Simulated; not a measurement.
# In8Er4, r2SCAN: a self-consistent calculation at fixed positions

Program: an electronic-structure code (development build), plane waves with its own PAW datasets. The cell is a known structure type with other elements put in, at an estimated volume. It was generated, and needn't be a real material.

## Input

Lengths are in Å, energies in eV and positions fractional. Keys for the starting density, mixing and convergence are left out.

```yaml
crystal:
  lattice:
    - [7.67586344, 0.0, 0.0]
    - [0.0, 4.56318998, 0.0]
    - [0.0, 0.0, 9.20122852]
  atoms:
    - { symbol: In, position: [0.1393, 0.25, 0.4265] }
    - { symbol: In, position: [0.3607, 0.75, 0.9265] }
    - { symbol: In, position: [0.6393, 0.25, 0.0735] }
    - { symbol: In, position: [0.8607, 0.75, 0.5735] }
    - { symbol: Er, position: [0.2366, 0.25, 0.1215] }
    - { symbol: Er, position: [0.2634, 0.75, 0.6215] }
    - { symbol: Er, position: [0.7366, 0.25, 0.3785] }
    - { symbol: Er, position: [0.7634, 0.75, 0.8785] }
    - { symbol: In, position: [0.029, 0.25, 0.8387] }
    - { symbol: In, position: [0.471, 0.75, 0.3387] }
    - { symbol: In, position: [0.529, 0.25, 0.6613] }
    - { symbol: In, position: [0.971, 0.75, 0.1613] }
kpoints:
  mp_grid: { grid: [3, 4, 2], shift: [0.0, 0.0, 0.5] }
magnetization:
  spin_polarized: false
scf:
  occupations: { method: fermi_dirac }
  lower_state_search: standard
hamiltonian:
  pseudopotentials: { kind: paw }
  xc: r2scan
basis:
  ecutwfc: 500
```

## Result

- Free energy: -93283.2362 eV per cell, -7773.6030 eV per atom (its zero depends on the PAW datasets)
- Energy extrapolated to zero smearing: -93282.4605 eV per cell
- Valence electrons: 192
- k-points at the start of the run: 12 (the crystal's symmetry wasn't imposed)
- Spin: not polarised

Electrons near each atom are the smooth valence density's integral over a sphere (radii in Å: In 1.40, Er 1.40). The spheres may overlap, only waves up to 11 Å⁻¹ are summed, and the values aren't ionic charges.

| Atom | Electrons |
|---|---|
| In 1 | 11.53 |
| In 2 | 11.53 |
| In 3 | 11.53 |
| In 4 | 11.53 |
| Er 5 | 20.05 |
| Er 6 | 20.05 |
| Er 7 | 20.05 |
| Er 8 | 20.05 |
| In 9 | 11.45 |
| In 10 | 11.45 |
| In 11 | 11.45 |
| In 12 | 11.45 |

Long-wave Fourier components of the smooth valence density, as its integral over the cell times exp(-iG·r), in electrons:

| h k l | d, Å | Re | Im |
|---|---|---|---|
| 1 0 1 | 5.894 | 2.31 | 0.00 |
| 1 0 -1 | 5.894 | 2.31 | 0.00 |
| 0 0 2 | 4.601 | 9.63 | 0.00 |
| 0 1 1 | 4.088 | -32.1 | 0.00 |
| 0 1 -1 | 4.088 | 32.1 | 0.00 |
| 1 0 2 | 3.946 | -38.3 | 0.00 |
| 1 0 -2 | 3.946 | 38.3 | 0.00 |
| 2 0 0 | 3.838 | -38.0 | 0.00 |
| 1 1 1 | 3.608 | -25.7 | 0.01 |
| 1 1 -1 | 3.608 | -25.7 | 0.01 |
| 1 -1 1 | 3.608 | 25.7 | 0.01 |
| 1 -1 -1 | 3.608 | 25.7 | 0.01 |
| 2 0 1 | 3.542 | -12.3 | 0.00 |
| 2 0 -1 | 3.542 | 12.3 | 0.00 |

This state isn't known to be the ground state.
